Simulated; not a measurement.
# Ni10Sm2, PBE +U: a self-consistent calculation at fixed positions

Program: an electronic-structure code (development build), plane waves with its own PAW datasets. The cell matches entry 1538093 of the Crystallography Open Database, at 1.010 times its volume per atom.

## Input

Lengths are in Å, energies in eV and positions fractional. Keys for the starting density, mixing and convergence are left out.

```yaml
crystal:
  lattice:
    - [4.94071289, 0.0, 0.0]
    - [-4.94071289, 8.55756759, 0.0]
    - [0.0, 0.0, 3.98748843]
  atoms:
    - { symbol: Ni, position: [0.3333, 0.33335, 0.0], spin: 2.0 }
    - { symbol: Ni, position: [0.3333, 0.83335, 0.0], spin: -2.0 }
    - { symbol: Ni, position: [0.6666, 0.16665, 0.0], spin: 2.0 }
    - { symbol: Ni, position: [0.6666, 0.66665, 0.0], spin: -2.0 }
    - { symbol: Sm, position: [0.0, 0.0, 0.0], spin: 5.0 }
    - { symbol: Sm, position: [0.0, 0.5, 0.0], spin: -5.0 }
    - { symbol: Ni, position: [0.5, 0.0, 0.5], spin: 2.0 }
    - { symbol: Ni, position: [0.5, 0.5, 0.5], spin: -2.0 }
    - { symbol: Ni, position: [0.5, 0.25, 0.5], spin: 2.0 }
    - { symbol: Ni, position: [0.5, 0.75, 0.5], spin: -2.0 }
    - { symbol: Ni, position: [0.0, 0.25, 0.5], spin: 2.0 }
    - { symbol: Ni, position: [0.0, 0.75, 0.5], spin: -2.0 }
kpoints:
  mp_grid: { grid: [4, 2, 5], shift: [0.0, 0.0, 0.0] }
magnetization:
  spin_polarized: true
scf:
  occupations: { method: gaussian, width: 0.0307 }
hamiltonian:
  pseudopotentials: { kind: paw }
  xc: pbe
  hubbard:
    projectors: all-electron-ortho-atomic
    sites:
      - { species: Ni, l: d, u_eff: 4.97 }
      - { species: Sm, l: f, u_eff: 4.18 }
basis:
  ecutwfc: 420
```

## Result

- Free energy: -74865.3711 eV per cell, -6238.7809 eV per atom (its zero depends on the PAW datasets)
- Energy extrapolated to zero smearing: -74865.3703 eV per cell
- Valence electrons: 212
- k-points at the start of the run: 22 (the crystal's symmetry wasn't imposed)
- Spin: collinear

Electrons near each atom are the smooth valence density's integral over a sphere (radii in Å: Ni 1.38, Sm 1.40). The spheres may overlap, only waves up to 11 Å⁻¹ are summed, and the values aren't ionic charges. The spin moments are the program's own, from other spheres that don't overlap.

| Atom | Electrons | Spin moment, μB |
|---|---|---|
| Ni 1 | 17.99 | 0.05 |
| Ni 2 | 17.99 | -0.05 |
| Ni 3 | 17.85 | 0.84 |
| Ni 4 | 17.85 | -0.84 |
| Sm 5 | 13.91 | 5.68 |
| Sm 6 | 13.91 | -5.68 |
| Ni 7 | 17.82 | 0.85 |
| Ni 8 | 17.82 | -0.85 |
| Ni 9 | 17.81 | 0.85 |
| Ni 10 | 17.81 | -0.85 |
| Ni 11 | 17.81 | 0.85 |
| Ni 12 | 17.81 | -0.85 |

Long-wave Fourier components of the smooth valence density, as its integral over the cell times exp(-iG·r), in electrons:

| h k l | d, Å | Re | Im |
|---|---|---|---|
| 0 2 0 | 4.279 | -39.2 | 0.15 |
| 1 0 0 | 4.279 | -39.3 | -0.16 |
| 1 -2 0 | 4.279 | -39.3 | 0.14 |
| 0 0 1 | 3.987 | -8.15 | 0.00 |
| 0 2 1 | 2.917 | 17.1 | 0.18 |
| 0 2 -1 | 2.917 | 17.1 | 0.18 |
| 1 0 1 | 2.917 | 17.1 | -0.18 |
| 1 0 -1 | 2.917 | 17.1 | -0.18 |
| 1 -2 1 | 2.917 | 17.1 | 0.16 |
| 1 -2 -1 | 2.917 | 17.1 | 0.16 |
| 1 2 0 | 2.470 | 38.6 | 0.01 |
| 1 -4 0 | 2.470 | 38.6 | 0.02 |
| 2 -2 0 | 2.470 | 38.6 | 0.03 |
| 0 4 0 | 2.139 | 55.6 | -0.17 |

A later search on this cell and these settings reached a lower state, so the state above isn't the ground state. An open f shell has many self-consistent states, and a run often ends in a higher one.
